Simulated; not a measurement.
# Sn2O8Ca4, r2SCAN: a self-consistent calculation at fixed positions

Program: an electronic-structure code (development build), plane waves with its own PAW datasets. The cell is strained, with displaced atoms. It was generated, and needn't be a real material.

## Input

Lengths are in Å, energies in eV and positions fractional. Keys for the starting density, mixing and convergence are left out.

```yaml
crystal:
  lattice:
    - [5.796877, 0.034918, 0.019562]
    - [0.058875, 9.986711, 0.00753]
    - [0.011105, 0.002535, 3.334927]
  atoms:
    - { symbol: Sn, position: [0.98477, 0.991681, 0.95657] }
    - { symbol: Sn, position: [0.489212, 0.511332, 0.010378] }
    - { symbol: O, position: [0.311016, 0.309642, 0.941802] }
    - { symbol: O, position: [0.595646, 0.69257, 0.010527] }
    - { symbol: O, position: [0.832518, 0.180398, 0.012951] }
    - { symbol: O, position: [0.149266, 0.836511, 0.942455] }
    - { symbol: Ca, position: [0.087292, 0.325109, 0.555198] }
    - { symbol: Ca, position: [0.946376, 0.655708, 0.466139] }
    - { symbol: Ca, position: [0.569362, 0.16086, 0.556795] }
    - { symbol: Ca, position: [0.425022, 0.829547, 0.407054] }
    - { symbol: O, position: [0.232438, 0.062932, 0.535954] }
    - { symbol: O, position: [0.845198, 0.916339, 0.533791] }
    - { symbol: O, position: [0.778556, 0.463007, 0.548621] }
    - { symbol: O, position: [0.238006, 0.531749, 0.512671] }
kpoints:
  mp_grid: { grid: [3, 2, 5], shift: [0.5, 0.5, 0.0] }
magnetization:
  spin_polarized: false
scf:
  occupations: { method: gaussian, width: 0.1103 }
  lower_state_search: "off"
hamiltonian:
  pseudopotentials: { kind: paw }
  xc: r2scan
basis:
  ecutwfc: 500
```

## Result

- Free energy: -23923.6138 eV per cell, -1708.8296 eV per atom (its zero depends on the PAW datasets)
- Energy extrapolated to zero smearing: -23923.6138 eV per cell
- Valence electrons: 116
- k-points at the start of the run: 15
- Spin: not polarised

Electrons near each atom are the smooth valence density's integral over a sphere (radii in Å: Sn 1.40, O 0.95, Ca 1.40). The spheres may overlap, only waves up to 11 Å⁻¹ are summed, and the values aren't ionic charges.

| Atom | Electrons |
|---|---|
| Sn 1 | 13.26 |
| Sn 2 | 12.30 |
| O 3 | 5.74 |
| O 4 | 5.77 |
| O 5 | 5.71 |
| O 6 | 5.87 |
| Ca 7 | 9.16 |
| Ca 8 | 8.67 |
| Ca 9 | 8.67 |
| Ca 10 | 8.66 |
| O 11 | 5.69 |
| O 12 | 5.85 |
| O 13 | 5.64 |
| O 14 | 5.74 |

Long-wave Fourier components of the smooth valence density, as the integral over the cell of the density times exp(-iG·r), in electrons:

| h k l | d, Å | Re | Im |
|---|---|---|---|
| 0 1 0 | 9.986 | 0.39 | 1.45 |
| 1 0 0 | 5.796 | 4.74 | -4.35 |
| 1 1 0 | 5.039 | 13.5 | 0.57 |
| 0 2 0 | 4.993 | 8.88 | 0.29 |
| 1 -1 0 | 4.987 | 16.4 | 2.67 |
| 1 2 0 | 3.805 | 15.4 | 6.87 |
| 1 -2 0 | 3.761 | -5.79 | -5.68 |
| 0 0 1 | 3.335 | -5.94 | 8.08 |
| 0 3 0 | 3.329 | -6.95 | 5.53 |
| 0 1 1 | 3.164 | 9.52 | 3.34 |
| 0 1 -1 | 3.162 | -5.66 | -1.48 |
| 1 3 0 | 2.902 | 24.4 | 3.03 |
| 1 0 1 | 2.899 | -4.24 | 6.43 |
| 2 0 0 | 2.898 | 8.88 | 3.94 |

This state isn't known to be the ground state.
